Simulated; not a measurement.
# Ni2Ga3, PBE: a self-consistent calculation at fixed positions

Program: an electronic-structure code (development build), plane waves with its own PAW datasets. The cell is strained, with displaced atoms. It was generated, and needn't be a real material.

## Input

Lengths are in Å, energies in eV and positions fractional. Keys for the starting density, mixing and convergence are left out.

```yaml
crystal:
  lattice:
    - [2.044218, 3.504318, 0.029775]
    - [-2.168036, 3.575805, 0.030876]
    - [-0.00133, 0.04228, 4.959923]
  atoms:
    - { symbol: Ni, position: [0.29378, 0.354886, 0.092747] }
    - { symbol: Ni, position: [0.72112, 0.640815, 0.834632] }
    - { symbol: Ga, position: [0.011178, 0.990979, 0.009066] }
    - { symbol: Ga, position: [0.338547, 0.305732, 0.649116] }
    - { symbol: Ga, position: [0.612817, 0.695991, 0.382251] }
kpoints:
  mp_grid: { grid: [5, 5, 4], shift: [0.0, 0.0, 0.5] }
magnetization:
  spin_polarized: false
scf:
  occupations: { method: gaussian, width: 0.1237 }
  lower_state_search: "off"
hamiltonian:
  pseudopotentials: { kind: paw }
  xc: pbe
basis:
  ecutwfc: 420
```

## Result

- Free energy: -23029.7418 eV per cell, -4605.9484 eV per atom (its zero depends on the PAW datasets)
- Energy extrapolated to zero smearing: -23029.7365 eV per cell
- Valence electrons: 75
- k-points at the start of the run: 50
- Spin: not polarised

Electrons near each atom are the smooth valence density's integral over a sphere (radii in Å: Ni 1.38, Ga 1.40). The spheres may overlap, only waves up to 11 Å⁻¹ are summed, and the values aren't ionic charges.

| Atom | Electrons |
|---|---|
| Ni 1 | 17.93 |
| Ni 2 | 17.95 |
| Ga 3 | 12.25 |
| Ga 4 | 12.30 |
| Ga 5 | 12.11 |

Long-wave Fourier components of the smooth valence density, as its integral over the cell times exp(-iG·r), in electrons:

| h k l | d, Å | Re | Im |
|---|---|---|---|
| 0 0 1 | 4.959 | 17.9 | 5.88 |
| 0 1 0 | 3.674 | -15.3 | 0.34 |
| 1 0 0 | 3.565 | -9.49 | -2.34 |
| 1 1 0 | 3.538 | -18.0 | -0.94 |
| 0 1 1 | 2.965 | -0.64 | -8.25 |
| 0 1 -1 | 2.940 | 4.11 | -0.57 |
| 1 0 1 | 2.906 | 3.87 | -4.38 |
| 1 1 1 | 2.904 | 6.94 | -0.18 |
| 1 0 -1 | 2.883 | 20.9 | -4.73 |
| 1 1 -1 | 2.857 | -0.06 | 11.5 |
| 0 0 2 | 2.480 | 5.31 | -1.16 |
| 1 -1 0 | 2.105 | 40.0 | 0.04 |
| 1 2 0 | 2.089 | 42.7 | 1.88 |
| 0 1 2 | 2.064 | -19.6 | -5.13 |

This state isn't known to be the ground state.
